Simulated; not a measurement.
# Bi2Nd6Cu, r2SCAN: a self-consistent calculation at fixed positions

Program: an electronic-structure code (development build), plane waves with its own PAW datasets. The cell is a known structure type with other elements put in, at an estimated volume. It was generated, and needn't be a real material.

## Input

Lengths are in Å, energies in eV and positions fractional. Keys for the starting density, mixing and convergence are left out.

```yaml
crystal:
  lattice:
    - [4.27357589, 7.4020447, 0.0]
    - [-4.27357589, 7.4020447, 0.0]
    - [0.0, 0.0, 4.33223638]
  atoms:
    - { symbol: Bi, position: [0.3333, 0.3334, 0.5] }
    - { symbol: Bi, position: [0.6667, 0.6666, 0.5] }
    - { symbol: Nd, position: [0.23761, 0.76239, 0.5] }
    - { symbol: Nd, position: [0.76239, 0.0, 0.5] }
    - { symbol: Nd, position: [0.0, 0.23761, 0.5] }
    - { symbol: Nd, position: [0.59858, 0.40142, 0.0] }
    - { symbol: Nd, position: [0.40142, 0.0, 0.0] }
    - { symbol: Nd, position: [0.0, 0.59858, 0.0] }
    - { symbol: Cu, position: [0.0, 0.0, 0.0] }
kpoints:
  mp_grid: { grid: [3, 3, 4], shift: [0.0, 0.0, 0.5] }
magnetization:
  spin_polarized: false
scf:
  occupations: { method: gaussian, width: 0.012 }
hamiltonian:
  pseudopotentials: { kind: paw }
  xc: r2scan
basis:
  ecutwfc: 500
```

## Result

- Free energy: -75511.2532 eV per cell, -8390.1392 eV per atom (its zero depends on the PAW datasets)
- Energy extrapolated to zero smearing: -75511.2500 eV per cell
- Valence electrons: 133
- k-points at the start of the run: 18 (the crystal's symmetry wasn't imposed)
- Spin: not polarised

Electrons near each atom are the smooth valence density's integral over a sphere (radii in Å: Bi 1.40, Nd 1.40, Cu 1.40). The spheres may overlap, only waves up to 11 Å⁻¹ are summed, and the values aren't ionic charges.

| Atom | Electrons |
|---|---|
| Bi 1 | 13.05 |
| Bi 2 | 13.06 |
| Nd 3 | 11.56 |
| Nd 4 | 11.56 |
| Nd 5 | 11.56 |
| Nd 6 | 11.49 |
| Nd 7 | 11.49 |
| Nd 8 | 11.49 |
| Cu 9 | 18.54 |

Long-wave Fourier components of the smooth valence density, as its integral over the cell times exp(-iG·r), in electrons:

| h k l | d, Å | Re | Im |
|---|---|---|---|
| 0 1 0 | 7.402 | 11.2 | 0.00 |
| 1 0 0 | 7.402 | 11.2 | 0.00 |
| 1 1 0 | 7.402 | 11.2 | 0.00 |
| 0 0 1 | 4.332 | -5.09 | 0.00 |
| 1 -1 0 | 4.274 | 18.4 | -2.52 |
| 1 2 0 | 4.274 | 18.4 | -2.52 |
| 2 1 0 | 4.274 | 18.4 | 2.52 |
| 0 1 1 | 3.739 | 11.0 | 0.01 |
| 0 1 -1 | 3.739 | 11.0 | 0.01 |
| 1 0 1 | 3.739 | 11.0 | 0.01 |
| 1 0 -1 | 3.739 | 11.0 | 0.01 |
| 1 1 1 | 3.739 | 11.0 | -0.01 |
| 1 1 -1 | 3.739 | 11.0 | -0.01 |
| 0 2 0 | 3.701 | 11.7 | 0.01 |

This state isn't known to be the ground state.
